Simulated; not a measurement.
# Tb2Cu2Sb4, PBE: a self-consistent calculation at fixed positions

Program: an electronic-structure code (development build), plane waves with its own PAW datasets. The cell is a slab in vacuum. It was generated, and needn't be a real material.

## Input

Lengths are in Å, energies in eV and positions fractional. Keys for the starting density, mixing and convergence are left out.

```yaml
crystal:
  lattice:
    - [9.996219, 0.0, 0.0]
    - [0.008406, -4.521365, 0.0]
    - [0.0, 0.0, 16.268678]
  atoms:
    - { symbol: Tb, position: [0.728558, 0.255204, 0.061655] }
    - { symbol: Tb, position: [0.239045, 0.753207, 0.201532] }
    - { symbol: Cu, position: [0.98493, 0.195763, 0.203915] }
    - { symbol: Cu, position: [0.00036, 0.756887, 0.076014] }
    - { symbol: Sb, position: [0.47823, 0.263693, 0.197486] }
    - { symbol: Sb, position: [0.503966, 0.73943, 0.073527] }
    - { symbol: Sb, position: [0.154104, 0.248104, 0.069823] }
    - { symbol: Sb, position: [0.832494, 0.712072, 0.196457] }
kpoints:
  mp_grid: { grid: [2, 4, 1], shift: [0.0, 0.5, 0.0] }
magnetization:
  spin_polarized: false
scf:
  occupations: { method: fermi_dirac }
  lower_state_search: "off"
hamiltonian:
  pseudopotentials: { kind: paw }
  xc: pbe
basis:
  ecutwfc: 420
```

## Result

- Free energy: -59065.6135 eV per cell, -7383.2017 eV per atom (its zero depends on the PAW datasets)
- Energy extrapolated to zero smearing: -59064.7125 eV per cell
- Valence electrons: 136
- k-points at the start of the run: 4
- Spin: not polarised

Electrons near each atom are the smooth valence density's integral over a sphere (radii in Å: Tb 1.40, Cu 1.40, Sb 1.40). The spheres may overlap, only waves up to 11 Å⁻¹ are summed, and the values aren't ionic charges.

| Atom | Electrons |
|---|---|
| Tb 1 | 16.81 |
| Tb 2 | 16.82 |
| Cu 3 | 18.28 |
| Cu 4 | 18.35 |
| Sb 5 | 13.03 |
| Sb 6 | 13.06 |
| Sb 7 | 13.04 |
| Sb 8 | 13.08 |

Long-wave Fourier components of the smooth valence density, as the integral over the cell of the density times exp(-iG·r), in electrons:

| h k l | d, Å | Re | Im |
|---|---|---|---|
| 0 0 1 | 16.269 | 80.9 | -92.0 |
| 1 0 0 | 9.996 | 22.6 | 0.63 |
| 1 0 1 | 8.517 | 8.82 | -12.4 |
| 1 0 -1 | 8.517 | 15.5 | 21.1 |
| 0 0 2 | 8.134 | -11.1 | -85.8 |
| 1 0 2 | 6.309 | -4.18 | -5.30 |
| 1 0 -2 | 6.309 | -5.88 | 24.0 |
| 0 0 3 | 5.423 | -32.9 | -21.9 |
| 2 0 0 | 4.998 | 17.2 | -1.29 |
| 2 0 1 | 4.778 | 17.5 | -22.2 |
| 2 0 -1 | 4.778 | 3.06 | 2.79 |
| 1 0 3 | 4.767 | 0.35 | 5.39 |
| 1 0 -3 | 4.767 | -16.1 | 8.50 |
| 0 1 0 | 4.521 | 1.75 | 0.67 |

This state isn't known to be the ground state. Spin polarisation was switched off, and a magnetic state may lie much lower.
